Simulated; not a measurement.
# Eu2As2Ag2, revPBE: a self-consistent calculation at fixed positions

Program: an electronic-structure code (development build), plane waves with its own PAW datasets. The cell is strained, with displaced atoms. It was generated, and needn't be a real material.

## Input

Lengths are in Å, energies in eV and positions fractional. Keys for the starting density, mixing and convergence are left out.

```yaml
crystal:
  lattice:
    - [2.218589, 3.845875, -0.001102]
    - [-2.226296, 3.850325, 0.000796]
    - [-0.003408, -0.000317, 7.972298]
  atoms:
    - { symbol: Eu, position: [0.041445, 0.998405, 0.003741], spin: 7, spin_axis: [-0.00043, -4.0e-05, 1.0] }
    - { symbol: Eu, position: [0.954867, 0.026347, 0.478458], spin: -7, spin_axis: [-0.00043, -4.0e-05, 1.0] }
    - { symbol: As, position: [0.396289, 0.295649, 0.270797] }
    - { symbol: As, position: [0.667385, 0.704306, 0.794193] }
    - { symbol: Ag, position: [0.350558, 0.355195, 0.751417] }
    - { symbol: Ag, position: [0.708734, 0.632374, 0.280459] }
kpoints:
  mp_grid: { grid: [5, 5, 3], shift: [0.0, 0.5, 0.0] }
magnetization:
  noncollinear: true
  spin_orbit: false
scf:
  occupations: { method: fermi_dirac }
hamiltonian:
  pseudopotentials: { kind: paw }
  xc: revpbe
basis:
  ecutwfc: 420
```

## Result

- Free energy: -42465.2336 eV per cell, -7077.5389 eV per atom (its zero depends on the PAW datasets)
- Energy extrapolated to zero smearing: -42465.1762 eV per cell
- Valence electrons: 102
- k-points at the start of the run: 38
- Spin: spinor wavefunctions
- Total spin moment of the cell: about (0.0, 0.0, -14.0) μB

Electrons near each atom are the smooth valence density's integral over a sphere (radii in Å: Eu 1.40, As 1.40, Ag 1.40). The spheres may overlap, only waves up to 11 Å⁻¹ are summed, and the values aren't ionic charges. The spin moments are the program's own, under a smooth weight round each atom that overlaps its neighbours', so an atom can show some of a neighbour's spin and they needn't add up to the total.

| Atom | Electrons | Spin moment (x, y, z), μB |
|---|---|---|
| Eu 1 | 14.82 | 0.00, 0.00, -6.41 |
| Eu 2 | 14.90 | 0.00, 0.00, -6.41 |
| As 3 | 14.29 | 0.00, 0.00, 0.02 |
| As 4 | 14.19 | 0.00, 0.00, 0.04 |
| Ag 5 | 18.21 | 0.00, 0.00, -0.01 |
| Ag 6 | 18.30 | 0.00, 0.00, -0.03 |

Long-wave Fourier components of the smooth valence density, as its integral over the cell times exp(-iG·r), in electrons:

| h k l | d, Å | Re | Im |
|---|---|---|---|
| 0 0 1 | 7.972 | -1.07 | -2.51 |
| 0 0 2 | 3.986 | -26.6 | 17.8 |
| 0 1 0 | 3.852 | -2.21 | -2.58 |
| 1 1 0 | 3.848 | -1.24 | 2.76 |
| 1 0 0 | 3.846 | -4.94 | 5.67 |
| 0 1 1 | 3.470 | 1.54 | 3.17 |
| 0 1 -1 | 3.468 | 1.46 | 5.12 |
| 1 1 -1 | 3.466 | 6.40 | -3.59 |
| 1 1 1 | 3.465 | -7.14 | -6.78 |
| 1 0 -1 | 3.465 | -8.46 | -2.06 |
| 1 0 1 | 3.463 | 9.27 | -7.94 |
| 0 1 2 | 2.771 | 32.0 | -2.28 |
| 0 1 -2 | 2.769 | 42.3 | 4.25 |
| 1 0 -2 | 2.769 | 45.9 | 1.44 |

This state isn't known to be the ground state.
